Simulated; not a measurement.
# O6NiVSr2, PBE +U: a self-consistent calculation at fixed positions

Program: an electronic-structure code (development build), plane waves with its own PAW datasets. The cell is a known structure type with other elements put in, then strained and with its atoms displaced. It was generated, and needn't be a real material.

## Input

Lengths are in Å, energies in eV and positions fractional. Keys for the starting density, mixing and convergence are left out.

```yaml
crystal:
  lattice:
    - [0.03835, 5.619547, 0.019911]
    - [5.603618, 0.03835, -0.01514]
    - [2.831804, 2.814719, -3.860363]
  atoms:
    - { symbol: O, position: [0.21854, 0.321463, 0.960424] }
    - { symbol: O, position: [0.30819, 0.761852, 0.00994] }
    - { symbol: O, position: [0.758877, 0.723036, 0.001646] }
    - { symbol: O, position: [0.677877, 0.217561, 0.030324] }
    - { symbol: Ni, position: [0.012008, 0.008613, 0.002893] }
    - { symbol: V, position: [0.510094, 0.520715, 0.987122] }
    - { symbol: Sr, position: [0.745772, 0.260385, 0.526808] }
    - { symbol: Sr, position: [0.256684, 0.76631, 0.476534] }
    - { symbol: O, position: [0.278265, 0.273502, 0.476738] }
    - { symbol: O, position: [0.729213, 0.754651, 0.537315] }
kpoints:
  mp_grid: { grid: [4, 4, 5], shift: [0.0, 0.0, 0.5] }
magnetization:
  spin_polarized: true
scf:
  occupations: { method: fermi_dirac }
hamiltonian:
  pseudopotentials: { kind: paw }
  xc: pbe
  hubbard:
    projectors: all-electron-ortho-atomic
    sites:
      - { species: Ni, l: d, u_eff: 2.26 }
      - { species: V, l: d, u_eff: 2.15 }
      - { species: O, l: p, u_eff: 0.0 }
    v: [{ species: [Ni, O], l: [d, p], v: 0.49, r_cut: 2.348 }]
basis:
  ecutwfc: 420
```

## Result

- Free energy: -19248.5360 eV per cell, -1924.8536 eV per atom (its zero depends on the PAW datasets)
- Energy extrapolated to zero smearing: -19248.4727 eV per cell
- Valence electrons: 87
- k-points at the start of the run: 42
- Spin: collinear
- Total spin moment of the cell: about 1.2 μB

Electrons near each atom are the smooth valence density's integral over a sphere (radii in Å: O 0.95, Ni 1.38, V 1.40, Sr 1.40). The spheres may overlap, only waves up to 11 Å⁻¹ are summed, and the values aren't ionic charges. The spin moments are the program's own, from other spheres that don't overlap.

| Atom | Electrons | Spin moment, μB |
|---|---|---|
| O 1 | 5.62 | -0.07 |
| O 2 | 5.73 | 0.00 |
| O 3 | 5.65 | -0.04 |
| O 4 | 5.67 | -0.01 |
| Ni 5 | 17.57 | 1.23 |
| V 6 | 14.13 | 0.09 |
| Sr 7 | 8.05 | 0.00 |
| Sr 8 | 8.11 | 0.00 |
| O 9 | 5.64 | -0.08 |
| O 10 | 5.73 | -0.01 |

Long-wave Fourier components of the smooth valence density, as its integral over the cell times exp(-iG·r), in electrons:

| h k l | d, Å | Re | Im |
|---|---|---|---|
| 1 0 0 | 4.560 | 0.26 | -0.60 |
| 0 1 1 | 4.548 | 4.66 | -0.65 |
| 1 0 1 | 4.529 | 2.28 | -0.68 |
| 0 1 0 | 4.524 | 3.25 | 1.03 |
| 1 1 1 | 3.995 | 21.1 | -4.33 |
| 1 -1 0 | 3.941 | 21.6 | 2.21 |
| 0 0 1 | 3.863 | 22.6 | 0.99 |
| 2 0 1 | 2.809 | 23.6 | -5.39 |
| 0 2 1 | 2.802 | 21.2 | -5.21 |
| 1 1 0 | 2.779 | 19.3 | -1.65 |
| 1 1 2 | 2.775 | 19.5 | -4.19 |
| 1 -1 -1 | 2.771 | 20.7 | -0.46 |
| 1 -1 1 | 2.746 | 18.7 | 4.53 |
| 2 1 1 | 2.403 | -3.31 | -1.36 |

This state isn't known to be the ground state.
